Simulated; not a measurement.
# Rb3Se2O8H, r2SCAN: a self-consistent calculation at fixed positions

Program: an electronic-structure code (development build), plane waves with its own PAW datasets. The cell is a known structure type with other elements put in, then strained and with its atoms displaced. It was generated, and needn't be a real material.

## Input

Lengths are in Å, energies in eV and positions fractional. Keys for the starting density, mixing and convergence are left out.

```yaml
crystal:
  lattice:
    - [5.254274, 3.097721, 0.013663]
    - [5.237245, -3.068658, 0.017191]
    - [3.073631, 0.01289, -7.566827]
  atoms:
    - { symbol: Rb, position: [0.004238, 0.99318, 0.997615] }
    - { symbol: Rb, position: [0.200736, 0.197257, 0.396338] }
    - { symbol: Rb, position: [0.799366, 0.803193, 0.60779] }
    - { symbol: Se, position: [0.4285, 0.42748, 0.760322] }
    - { symbol: Se, position: [0.563509, 0.571138, 0.241807] }
    - { symbol: O, position: [0.696315, 0.27825, 0.313369] }
    - { symbol: O, position: [0.720102, 0.303431, 0.692247] }
    - { symbol: O, position: [0.301355, 0.730366, 0.693204] }
    - { symbol: O, position: [0.270679, 0.707206, 0.308118] }
    - { symbol: O, position: [0.397661, 0.390064, 0.981659] }
    - { symbol: O, position: [0.612701, 0.608497, 0.023243] }
    - { symbol: O, position: [0.283272, 0.285066, 0.735179] }
    - { symbol: O, position: [0.716692, 0.717893, 0.261161] }
    - { symbol: H, position: [0.501215, 0.48918, 0.003082] }
kpoints:
  mp_grid: { grid: [4, 4, 3], shift: [0.0, 0.0, 0.0] }
magnetization:
  spin_polarized: false
scf:
  occupations: { method: fermi_dirac }
  lower_state_search: "off"
hamiltonian:
  pseudopotentials: { kind: paw }
  xc: r2scan
basis:
  ecutwfc: 500
```

## Result

- Free energy: -25352.4242 eV per cell, -1810.8874 eV per atom (its zero depends on the PAW datasets)
- Energy extrapolated to zero smearing: -25352.4242 eV per cell
- Valence electrons: 108
- k-points at the start of the run: 26
- Spin: not polarised

Electrons near each atom are the smooth valence density's integral over a sphere (radii in Å: Rb 1.40, Se 1.40, O 0.95, H 0.66). The spheres may overlap, only waves up to 11 Å⁻¹ are summed, and the values aren't ionic charges.

| Atom | Electrons |
|---|---|
| Rb 1 | 7.45 |
| Rb 2 | 7.45 |
| Rb 3 | 7.45 |
| Se 4 | 19.05 |
| Se 5 | 19.17 |
| O 6 | 5.95 |
| O 7 | 5.97 |
| O 8 | 5.89 |
| O 9 | 5.95 |
| O 10 | 5.89 |
| O 11 | 5.87 |
| O 12 | 5.85 |
| O 13 | 5.81 |
| H 14 | 0.85 |

Long-wave Fourier components of the smooth valence density, as its integral over the cell times exp(-iG·r), in electrons:

| h k l | d, Å | Re | Im |
|---|---|---|---|
| 0 0 1 | 7.576 | 0.29 | 0.10 |
| 1 0 0 | 5.220 | -30.8 | -0.52 |
| 0 1 0 | 5.198 | -29.7 | 0.33 |
| 1 1 1 | 5.039 | -16.1 | -0.17 |
| 1 1 0 | 4.866 | 27.5 | 0.38 |
| 1 0 1 | 4.771 | 9.34 | 0.35 |
| 0 1 1 | 4.748 | 9.88 | 0.66 |
| 1 0 -1 | 3.943 | -19.0 | -0.20 |
| 0 1 -1 | 3.937 | -20.0 | 0.25 |
| 0 0 2 | 3.788 | -30.3 | 0.18 |
| 1 1 2 | 3.743 | -14.7 | 0.61 |
| 1 1 -1 | 3.537 | 32.0 | 0.63 |
| 1 0 2 | 3.409 | 33.6 | 0.74 |
| 0 1 2 | 3.399 | 33.5 | -0.35 |

This state isn't known to be the ground state.
